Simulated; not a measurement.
# Co2S8Sr2Li4, LDA +U: a self-consistent calculation at fixed positions

Program: an electronic-structure code (development build), plane waves with its own PAW datasets. The cell is a known structure type with other elements put in, at an estimated volume. It was generated, and needn't be a real material.

## Input

Lengths are in Å, energies in eV and positions fractional. Keys for the starting density, mixing and convergence are left out.

```yaml
crystal:
  lattice:
    - [-3.20926848, 3.20926848, 3.80236068]
    - [6.41853695, -6.41853695, 7.60472137]
    - [3.20926848, 3.20926848, -3.80236068]
  atoms:
    - { symbol: Co, position: [0.5, 0.25, 0.0] }
    - { symbol: Co, position: [0.5, 0.75, 0.0] }
    - { symbol: S, position: [0.14205, 0.266675, 0.0] }
    - { symbol: S, position: [0.14205, 0.766675, 0.0] }
    - { symbol: S, position: [0.46665, 0.233325, 0.6087] }
    - { symbol: S, position: [0.46665, 0.733325, 0.6087] }
    - { symbol: S, position: [0.53335, 0.071025, 0.0] }
    - { symbol: S, position: [0.53335, 0.571025, 0.0] }
    - { symbol: S, position: [0.85795, 0.428975, 0.3913] }
    - { symbol: S, position: [0.85795, 0.928975, 0.3913] }
    - { symbol: Sr, position: [0.0, 0.0, 0.0] }
    - { symbol: Sr, position: [0.0, 0.5, 0.0] }
    - { symbol: Li, position: [0.75, 0.125, 0.5] }
    - { symbol: Li, position: [0.75, 0.625, 0.5] }
    - { symbol: Li, position: [0.25, 0.375, 0.5] }
    - { symbol: Li, position: [0.25, 0.875, 0.5] }
  symmetry: { detect: false, time_reversal: true }
kpoints:
  mp_grid: { grid: [4, 2, 4], shift: [0.5, 0.5, 0.5] }
magnetization:
  spin_polarized: true
scf:
  occupations: { method: gaussian, width: 0.0159 }
  lower_state_search: "off"
hamiltonian:
  pseudopotentials: { kind: paw }
  xc: lda
  hubbard:
    projectors: all-electron-ortho-atomic
    sites: [{ species: Co, l: d, u_eff: 3.92 }]
basis:
  ecutwfc: 420
```

## Result

- Free energy: -24787.9701 eV per cell, -1549.2481 eV per atom (its zero depends on the PAW datasets)
- Energy extrapolated to zero smearing: -24787.9695 eV per cell
- Valence electrons: 114
- k-points at the start of the run: 16
- Spin: collinear
- Total spin moment of the cell: about 2.0 μB

Electrons near each atom are the smooth valence density's integral over a sphere (radii in Å: Co 1.39, S 1.32, Sr 1.40, Li 1.40). The spheres may overlap, only waves up to 11 Å⁻¹ are summed, and the values aren't ionic charges. The spin moments are the program's own, from other spheres that don't overlap.

| Atom | Electrons | Spin moment, μB |
|---|---|---|
| Co 1 | 17.11 | 1.53 |
| Co 2 | 17.11 | 1.53 |
| S 3 | 5.33 | -0.10 |
| S 4 | 5.33 | -0.10 |
| S 5 | 5.33 | -0.10 |
| S 6 | 5.33 | -0.10 |
| S 7 | 5.33 | -0.10 |
| S 8 | 5.33 | -0.10 |
| S 9 | 5.33 | -0.10 |
| S 10 | 5.33 | -0.10 |
| Sr 11 | 8.03 | 0.00 |
| Sr 12 | 8.03 | 0.00 |
| Li 13 | 2.95 | 0.00 |
| Li 14 | 2.95 | 0.00 |
| Li 15 | 2.95 | 0.00 |
| Li 16 | 2.95 | 0.00 |

Long-wave Fourier components of the smooth valence density, as its integral over the cell times exp(-iG·r), in electrons:

| h k l | d, Å | Re | Im |
|---|---|---|---|
| 1 0 0 | 4.905 | -22.0 | 0.00 |
| 0 2 -1 | 4.905 | -22.0 | 0.00 |
| 0 2 0 | 4.905 | -22.0 | 0.00 |
| 1 0 -1 | 4.905 | -22.0 | 0.00 |
| 0 0 1 | 4.539 | 37.4 | 0.00 |
| 1 -2 0 | 4.539 | 37.4 | 0.00 |
| 1 2 -1 | 3.802 | 17.7 | 0.00 |
| 1 -2 1 | 3.209 | 25.2 | 0.00 |
| 1 -2 -1 | 3.209 | 25.2 | 0.00 |
| 1 2 0 | 2.915 | 39.9 | 15.9 |
| 2 0 -1 | 2.915 | 39.9 | -15.9 |
| 1 2 -2 | 2.915 | 39.9 | 15.9 |
| 0 4 -1 | 2.915 | 39.9 | -15.9 |
| 1 0 1 | 2.686 | -13.2 | -8.64 |

This state isn't known to be the ground state.
